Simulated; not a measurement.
# La2Rb6, PBE: a self-consistent calculation at fixed positions

Program: an electronic-structure code (development build), plane waves with its own PAW datasets. The cell is a known structure type with other elements put in, then strained and with its atoms displaced. It was generated, and needn't be a real material.

## Input

Lengths are in Å, energies in eV and positions fractional. Keys for the starting density, mixing and convergence are left out.

```yaml
crystal:
  lattice:
    - [6.348392, 0.020286, -0.028088]
    - [-3.156628, 5.543715, -0.006705]
    - [-0.049779, -0.04246, 11.353442]
  atoms:
    - { symbol: La, position: [0.331103, 0.650642, 0.264315] }
    - { symbol: La, position: [0.637747, 0.322297, 0.749508] }
    - { symbol: Rb, position: [0.984659, 0.992486, 0.258518] }
    - { symbol: Rb, position: [0.990555, 0.970063, 0.761972] }
    - { symbol: Rb, position: [0.392162, 0.683917, 0.587162] }
    - { symbol: Rb, position: [0.669221, 0.337926, 0.081908] }
    - { symbol: Rb, position: [0.315069, 0.653796, 0.920716] }
    - { symbol: Rb, position: [0.662667, 0.325811, 0.426617] }
kpoints:
  mp_grid: { grid: [3, 3, 2], shift: [0.0, 0.5, 0.5] }
magnetization:
  spin_polarized: false
scf:
  occupations: { method: fermi_dirac }
  lower_state_search: "off"
hamiltonian:
  pseudopotentials: { kind: paw }
  xc: pbe
basis:
  ecutwfc: 420
```

## Result

- Free energy: -32097.2713 eV per cell, -4012.1589 eV per atom (its zero depends on the PAW datasets)
- Energy extrapolated to zero smearing: -32096.9701 eV per cell
- Valence electrons: 76
- k-points at the start of the run: 9
- Spin: not polarised

Electrons near each atom are the smooth valence density's integral over a sphere (radii in Å: La 1.40, Rb 1.40). The spheres may overlap, only waves up to 11 Å⁻¹ are summed, and the values aren't ionic charges.

| Atom | Electrons |
|---|---|
| La 1 | 8.22 |
| La 2 | 8.23 |
| Rb 3 | 7.49 |
| Rb 4 | 7.49 |
| Rb 5 | 7.49 |
| Rb 6 | 7.48 |
| Rb 7 | 7.48 |
| Rb 8 | 7.48 |

Long-wave Fourier components of the smooth valence density, as its integral over the cell times exp(-iG·r), in electrons:

| h k l | d, Å | Re | Im |
|---|---|---|---|
| 0 0 1 | 11.353 | -0.77 | 0.55 |
| 0 0 2 | 5.676 | -14.7 | 2.37 |
| 0 1 0 | 5.554 | -7.79 | 0.88 |
| 1 0 0 | 5.527 | -10.1 | 1.42 |
| 1 -1 0 | 5.497 | -5.03 | -0.04 |
| 0 1 -1 | 5.003 | -1.31 | -1.24 |
| 1 0 -1 | 4.991 | 4.09 | 0.77 |
| 0 1 1 | 4.974 | -0.26 | 0.34 |
| 1 -1 -1 | 4.955 | -4.00 | -1.73 |
| 1 0 1 | 4.947 | 1.43 | -3.14 |
| 1 -1 1 | 4.940 | 2.20 | -0.45 |
| 0 1 -2 | 3.985 | -10.1 | -1.92 |
| 1 0 -2 | 3.982 | -12.9 | -2.20 |
| 1 -1 -2 | 3.957 | -10.9 | 0.37 |

This state isn't known to be the ground state.
